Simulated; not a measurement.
# SmCl5, r2SCAN +U: a self-consistent calculation at fixed positions

Program: an electronic-structure code (development build), plane waves with its own PAW datasets. The cell is a slab in vacuum. It was generated, and needn't be a real material.

## Input

Lengths are in Å, energies in eV and positions fractional. Keys for the starting density, mixing and convergence are left out.

```yaml
crystal:
  lattice:
    - [5.736612, 0.0, 0.0]
    - [-2.848404, -5.97235, 0.0]
    - [0.0, 0.0, 22.0113318]
  atoms:
    - { symbol: Sm, position: [0.230061, 0.969208, 0.50152464], spin: 5.0 }
    - { symbol: Cl, position: [0.459955, 0.41849, 0.53352647] }
    - { symbol: Cl, position: [0.343801, 0.125705, 0.38616473] }
    - { symbol: Cl, position: [0.032504, 0.578853, 0.45092669] }
    - { symbol: Cl, position: [0.132882, 0.848472, 0.61383527] }
    - { symbol: Cl, position: [0.793351, 0.040556, 0.50234028] }
kpoints:
  mp_grid: { grid: [4, 3, 1], shift: [0.5, 0.5, 0.0] }
magnetization:
  spin_polarized: true
scf:
  occupations: { method: fermi_dirac }
hamiltonian:
  pseudopotentials: { kind: paw }
  xc: r2scan
  hubbard:
    projectors: all-electron-ortho-atomic
    sites: [{ species: Sm, l: f, u_eff: 4.36 }]
efield:
  axis: 3
  dipole_correction: true
  amplitude: -0.046
basis:
  ecutwfc: 500
```

## Result

- Free energy: -13682.4895 eV per cell, -2280.4149 eV per atom (its zero depends on the PAW datasets)
- Energy extrapolated to zero smearing: -13682.3683 eV per cell
- Valence electrons: 51
- k-points at the start of the run: 6
- Spin: collinear
- Total spin moment of the cell: about 3.0 μB

Electrons near each atom are the smooth valence density's integral over a sphere (radii in Å: Sm 1.40, Cl 1.28). The spheres may overlap, only waves up to 11 Å⁻¹ are summed, and the values aren't ionic charges. The spin moments are the program's own, from other spheres that don't overlap.

| Atom | Electrons | Spin moment, μB |
|---|---|---|
| Sm 1 | 13.49 | 5.01 |
| Cl 2 | 6.02 | -0.48 |
| Cl 3 | 6.03 | -0.46 |
| Cl 4 | 6.09 | -0.37 |
| Cl 5 | 6.11 | -0.29 |
| Cl 6 | 6.15 | -0.21 |

Eigenvalues of the Hubbard occupation matrices (spin up; spin down):

- Sm 1 4f: 0.03 0.05 1.00 1.00 1.00 1.00 1.00; 0.00 0.00 0.00 0.00 0.01 0.01 0.02

Long-wave Fourier components of the smooth valence density, as its integral over the cell times exp(-iG·r), in electrons:

| h k l | d, Å | Re | Im |
|---|---|---|---|
| 0 0 1 | 22.011 | -46.4 | -0.38 |
| 0 0 2 | 11.006 | 34.8 | 0.62 |
| 0 0 3 | 7.337 | -22.0 | -0.61 |
| 0 1 0 | 5.972 | 15.7 | 1.53 |
| 0 1 1 | 5.764 | -18.4 | -1.07 |
| 0 1 -1 | 5.764 | -9.60 | -1.54 |
| 0 0 4 | 5.503 | 12.9 | 0.33 |
| 0 1 2 | 5.249 | 15.9 | 0.14 |
| 0 1 -2 | 5.249 | 4.26 | 1.28 |
| 1 0 0 | 5.178 | 3.82 | -18.0 |
| 1 -1 0 | 5.164 | -0.75 | -20.5 |
| 1 0 1 | 5.040 | -3.79 | 17.3 |
| 1 0 -1 | 5.040 | -3.16 | 13.9 |
| 1 -1 1 | 5.028 | 0.47 | 18.7 |

This state isn't known to be the ground state. An open f shell has many self-consistent states, and a run often ends in a higher one.
